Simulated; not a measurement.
# MnIr4O8, r2SCAN: a self-consistent calculation at fixed positions

Program: an electronic-structure code (development build), plane waves with its own PAW datasets. The cell is a known structure type with other elements put in, at an estimated volume. It was generated, and needn't be a real material.

## Input

Lengths are in Å, energies in eV and positions fractional. Keys for the starting density, mixing and convergence are left out.

```yaml
crystal:
  lattice:
    - [0.0, 0.0, 2.98378184]
    - [4.76006804, -4.76006804, 1.49189092]
    - [4.76006804, 4.76006804, -1.49189092]
  atoms:
    - { symbol: Mn, position: [0.5, 0.0, 0.0] }
    - { symbol: Ir, position: [0.1664, 0.18473, 0.51753] }
    - { symbol: Ir, position: [0.35113, 0.48247, 0.18472] }
    - { symbol: Ir, position: [0.8336, 0.81527, 0.48247] }
    - { symbol: Ir, position: [0.64887, 0.51753, 0.81528] }
    - { symbol: O, position: [0.5451, 0.2951, 0.3853] }
    - { symbol: O, position: [0.8402, 0.6147, 0.2951] }
    - { symbol: O, position: [0.4549, 0.7049, 0.6147] }
    - { symbol: O, position: [0.1598, 0.3853, 0.7049] }
    - { symbol: O, position: [0.7968, 0.0516, 0.6452] }
    - { symbol: O, position: [0.8484, 0.3548, 0.0516] }
    - { symbol: O, position: [0.2032, 0.9484, 0.3548] }
    - { symbol: O, position: [0.1516, 0.6452, 0.9484] }
kpoints:
  mp_grid: { grid: [6, 3, 3], shift: [0.5, 0.5, 0.5] }
magnetization:
  spin_polarized: false
scf:
  occupations: { method: fermi_dirac }
  lower_state_search: "off"
hamiltonian:
  pseudopotentials: { kind: paw }
  xc: r2scan
basis:
  ecutwfc: 500
```

## Result

- Free energy: -56228.1873 eV per cell, -4325.2452 eV per atom (its zero depends on the PAW datasets)
- Energy extrapolated to zero smearing: -56227.9841 eV per cell
- Valence electrons: 131
- k-points at the start of the run: 27
- Spin: not polarised

Electrons near each atom are the smooth valence density's integral over a sphere (radii in Å: Mn 1.40, Ir 1.40, O 0.95). The spheres may overlap, only waves up to 11 Å⁻¹ are summed, and the values aren't ionic charges.

| Atom | Electrons |
|---|---|
| Mn 1 | 13.67 |
| Ir 2 | 17.46 |
| Ir 3 | 17.46 |
| Ir 4 | 17.46 |
| Ir 5 | 17.46 |
| O 6 | 6.02 |
| O 7 | 6.02 |
| O 8 | 6.02 |
| O 9 | 6.02 |
| O 10 | 5.92 |
| O 11 | 5.92 |
| O 12 | 5.92 |
| O 13 | 5.92 |

Long-wave Fourier components of the smooth valence density, as its integral over the cell times exp(-iG·r), in electrons:

| h k l | d, Å | Re | Im |
|---|---|---|---|
| 0 0 1 | 6.732 | -12.0 | 0.00 |
| 0 1 0 | 6.732 | -12.0 | 0.00 |
| 0 1 1 | 4.760 | -16.4 | 0.00 |
| 0 1 -1 | 4.760 | -16.4 | 0.00 |
| 0 0 2 | 3.366 | 15.8 | 0.00 |
| 0 2 0 | 3.366 | 15.8 | 0.00 |
| 0 1 2 | 3.010 | 23.1 | 0.00 |
| 0 1 -2 | 3.010 | 37.5 | 0.00 |
| 0 2 1 | 3.010 | 37.5 | 0.00 |
| 0 2 -1 | 3.010 | 23.1 | 0.00 |
| 1 0 0 | 2.847 | -7.75 | 0.00 |
| 1 0 -1 | 2.847 | -7.75 | 0.00 |
| 1 1 0 | 2.847 | -7.75 | 0.00 |
| 1 1 -1 | 2.847 | -7.75 | 0.00 |

This state isn't known to be the ground state.
